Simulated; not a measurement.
# CdGe2Te4Zn, r2SCAN: a self-consistent calculation at fixed positions

Program: an electronic-structure code (development build), plane waves with its own PAW datasets. The cell is a crystal's, with a point defect. It was generated, and needn't be a real material.

## Input

Lengths are in Å, energies in eV and positions fractional. Keys for the starting density, mixing and convergence are left out.

```yaml
crystal:
  lattice:
    - [-0.05938, 6.318724, -0.044107]
    - [6.461548, -0.05938, 0.035596]
    - [3.165514, 3.173746, -6.332306]
  atoms:
    - { symbol: Cd, position: [0.009548, 0.033194, 0.964891] }
    - { symbol: Ge, position: [0.502896, 0.422477, 0.018677] }
    - { symbol: Ge, position: [0.784448, 0.268775, 0.449904] }
    - { symbol: Te, position: [0.39058, 0.467804, 0.701226] }
    - { symbol: Te, position: [0.626429, 0.107082, 0.27145] }
    - { symbol: Te, position: [0.890169, 0.923663, 0.70688] }
    - { symbol: Te, position: [0.12135, 0.603879, 0.245668] }
    - { symbol: Zn, position: [0.604067, 0.596672, 0.252685] }
kpoints:
  mp_grid: { grid: [3, 3, 3], shift: [0.0, 0.0, 0.5] }
magnetization:
  spin_polarized: false
scf:
  occupations: { method: fermi_dirac }
  lower_state_search: "off"
hamiltonian:
  pseudopotentials: { kind: paw }
  xc: r2scan
basis:
  ecutwfc: 500
```

## Result

- Free energy: -48177.3551 eV per cell, -6022.1694 eV per atom (its zero depends on the PAW datasets)
- Energy extrapolated to zero smearing: -48177.3146 eV per cell
- Valence electrons: 124
- k-points at the start of the run: 14
- Spin: not polarised

Electrons near each atom are the smooth valence density's integral over a sphere (radii in Å: Cd 1.40, Ge 1.40, Te 1.40, Zn 1.40). The spheres may overlap, only waves up to 11 Å⁻¹ are summed, and the values aren't ionic charges.

| Atom | Electrons |
|---|---|
| Cd 1 | 18.67 |
| Ge 2 | 12.69 |
| Ge 3 | 13.01 |
| Te 4 | 14.05 |
| Te 5 | 14.22 |
| Te 6 | 14.10 |
| Te 7 | 14.15 |
| Zn 8 | 11.06 |

Long-wave Fourier components of the smooth valence density, as its integral over the cell times exp(-iG·r), in electrons:

| h k l | d, Å | Re | Im |
|---|---|---|---|
| 0 0 1 | 6.327 | 8.42 | -13.1 |
| 0 1 0 | 5.780 | -5.30 | -12.2 |
| 0 1 1 | 5.729 | 5.42 | 16.2 |
| 1 0 1 | 5.684 | 15.0 | -0.94 |
| 1 0 0 | 5.621 | -0.25 | 17.9 |
| 1 -1 0 | 4.559 | 23.5 | 8.72 |
| 1 1 1 | 4.476 | 6.76 | 8.40 |
| 1 -1 1 | 3.730 | 23.4 | 31.6 |
| 1 -1 -1 | 3.668 | 34.9 | -43.5 |
| 1 1 2 | 3.658 | 34.0 | -26.2 |
| 1 1 0 | 3.650 | 45.1 | 28.7 |
| 0 1 -1 | 3.550 | 6.22 | -9.31 |
| 1 0 2 | 3.531 | 2.93 | 9.60 |
| 0 1 2 | 3.514 | 20.9 | -12.3 |

This state isn't known to be the ground state.
